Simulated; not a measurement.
# P2Pt2La, r2SCAN: a self-consistent calculation at fixed positions

Program: an electronic-structure code (development build), plane waves with its own PAW datasets. The cell is a known structure type with other elements put in, then strained and with its atoms displaced. It was generated, and needn't be a real material.

## Input

Lengths are in Å, energies in eV and positions fractional. Keys for the starting density, mixing and convergence are left out.

```yaml
crystal:
  lattice:
    - [0.004026, 4.014258, -0.036529]
    - [4.021607, 0.004026, -0.043123]
    - [2.064957, 2.05331, -4.835129]
  atoms:
    - { symbol: P, position: [0.376498, 0.384206, 0.234205] }
    - { symbol: P, position: [0.622648, 0.606842, 0.744751] }
    - { symbol: Pt, position: [0.751769, 0.244851, 0.492837] }
    - { symbol: Pt, position: [0.223775, 0.72735, 0.520305] }
    - { symbol: La, position: [0.999337, 0.00481, 0.987767] }
kpoints:
  mp_grid: { grid: [5, 5, 4], shift: [0.5, 0.5, 0.5] }
magnetization:
  spin_polarized: false
scf:
  occupations: { method: fermi_dirac, width: 0.0723 }
  lower_state_search: "off"
hamiltonian:
  pseudopotentials: { kind: paw }
  xc: r2scan
basis:
  ecutwfc: 500
```

## Result

- Free energy: -32860.1297 eV per cell, -6572.0259 eV per atom (its zero depends on the PAW datasets)
- Energy extrapolated to zero smearing: -32860.1226 eV per cell
- Valence electrons: 57
- k-points at the start of the run: 50
- Spin: not polarised

Electrons near each atom are the smooth valence density's integral over a sphere (radii in Å: P 1.39, Pt 1.40, La 1.40). The spheres may overlap, only waves up to 11 Å⁻¹ are summed, and the values aren't ionic charges.

| Atom | Electrons |
|---|---|
| P 1 | 5.26 |
| P 2 | 5.58 |
| Pt 3 | 17.61 |
| Pt 4 | 17.64 |
| La 5 | 8.42 |

Long-wave Fourier components of the smooth valence density, as its integral over the cell times exp(-iG·r), in electrons:

| h k l | d, Å | Re | Im |
|---|---|---|---|
| 0 0 1 | 4.794 | -21.7 | 1.79 |
| 0 1 1 | 3.737 | 1.31 | -0.10 |
| 1 0 1 | 3.727 | 1.78 | 0.20 |
| 0 1 0 | 3.680 | 0.17 | -0.42 |
| 1 0 0 | 3.679 | 4.09 | 0.17 |
| 1 1 1 | 2.843 | -13.9 | -2.07 |
| 1 -1 0 | 2.838 | -14.1 | 0.26 |
| 0 1 2 | 2.529 | 6.53 | 0.62 |
| 1 0 2 | 2.523 | 2.66 | 0.66 |
| 1 0 -1 | 2.478 | 0.94 | -0.66 |
| 1 1 2 | 2.476 | 20.3 | 1.76 |
| 0 1 -1 | 2.476 | 6.39 | -0.01 |
| 1 -1 -1 | 2.445 | 19.8 | 0.45 |
| 1 -1 1 | 2.440 | 20.1 | -0.62 |

This state isn't known to be the ground state.
